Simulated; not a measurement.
# F10Cs4Sb2, r2SCAN: a self-consistent calculation at fixed positions

Program: an electronic-structure code (development build), plane waves with its own PAW datasets. The cell is a slab in vacuum. It was generated, and needn't be a real material.

## Input

Lengths are in Å, energies in eV and positions fractional. Keys for the starting density, mixing and convergence are left out.

```yaml
crystal:
  lattice:
    - [7.959083, 0.0, 0.0]
    - [2.652062, 9.154823, 0.0]
    - [0.0, 0.0, 16.250265]
  atoms:
    - { symbol: F, position: [0.858975, 0.191706, 0.10025] }
    - { symbol: F, position: [0.261303, 0.626835, 0.063119] }
    - { symbol: F, position: [0.251581, 0.072686, 0.059711] }
    - { symbol: F, position: [0.874365, 0.694353, 0.1296] }
    - { symbol: F, position: [0.368477, 0.308972, 0.214044] }
    - { symbol: F, position: [0.964009, 0.880636, 0.263582] }
    - { symbol: F, position: [0.965438, 0.456602, 0.254261] }
    - { symbol: F, position: [0.36221, 0.82043, 0.185363] }
    - { symbol: Cs, position: [0.014633, 0.149587, 0.25692] }
    - { symbol: Cs, position: [0.200838, 0.371996, 0.067535] }
    - { symbol: Cs, position: [0.61391, 0.995178, 0.158174] }
    - { symbol: Cs, position: [0.612795, 0.508243, 0.158945] }
    - { symbol: Sb, position: [0.22414, 0.85187, 0.063458] }
    - { symbol: Sb, position: [0.005152, 0.664948, 0.251463] }
    - { symbol: F, position: [0.498753, 0.781212, 0.019216] }
    - { symbol: F, position: [0.521148, 0.286973, 0.0129] }
kpoints:
  mp_grid: { grid: [3, 2, 1], shift: [0.5, 0.5, 0.0] }
magnetization:
  spin_polarized: false
scf:
  occupations: { method: fermi_dirac, width: 0.0647 }
  lower_state_search: "off"
hamiltonian:
  pseudopotentials: { kind: paw }
  xc: r2scan
basis:
  ecutwfc: 500
```

## Result

- Free energy: -43845.9505 eV per cell, -2740.3719 eV per atom (its zero depends on the PAW datasets)
- Energy extrapolated to zero smearing: -43845.8742 eV per cell
- Valence electrons: 136
- k-points at the start of the run: 3
- Spin: not polarised

Electrons near each atom are the smooth valence density's integral over a sphere (radii in Å: F 0.96, Cs 1.40, Sb 1.40). The spheres may overlap, only waves up to 11 Å⁻¹ are summed, and the values aren't ionic charges.

| Atom | Electrons |
|---|---|
| F 1 | 6.62 |
| F 2 | 6.72 |
| F 3 | 6.68 |
| F 4 | 6.63 |
| F 5 | 6.66 |
| F 6 | 6.74 |
| F 7 | 6.70 |
| F 8 | 6.66 |
| Cs 9 | 6.69 |
| Cs 10 | 6.73 |
| Cs 11 | 6.68 |
| Cs 12 | 6.67 |
| Sb 13 | 12.72 |
| Sb 14 | 12.86 |
| F 15 | 6.63 |
| F 16 | 6.57 |

Long-wave Fourier components of the smooth valence density, as its integral over the cell times exp(-iG·r), in electrons:

| h k l | d, Å | Re | Im |
|---|---|---|---|
| 0 0 1 | 16.250 | 71.2 | -89.5 |
| 0 1 0 | 9.155 | 0.38 | 15.6 |
| 0 0 2 | 8.125 | -12.1 | -60.5 |
| 0 1 1 | 7.976 | 16.3 | 9.45 |
| 0 1 -1 | 7.976 | -7.57 | 4.04 |
| 1 0 0 | 7.645 | 12.7 | -21.5 |
| 1 0 1 | 6.918 | -19.6 | -41.9 |
| 1 0 -1 | 6.918 | -6.83 | 1.61 |
| 1 1 0 | 6.886 | 3.39 | 3.35 |
| 1 1 1 | 6.340 | 15.7 | -2.37 |
| 1 1 -1 | 6.340 | 2.22 | -9.10 |
| 0 1 2 | 6.077 | 15.8 | -7.36 |
| 0 1 -2 | 6.077 | 0.95 | -1.15 |
| 1 0 2 | 5.568 | -41.1 | -9.45 |

This state isn't known to be the ground state.
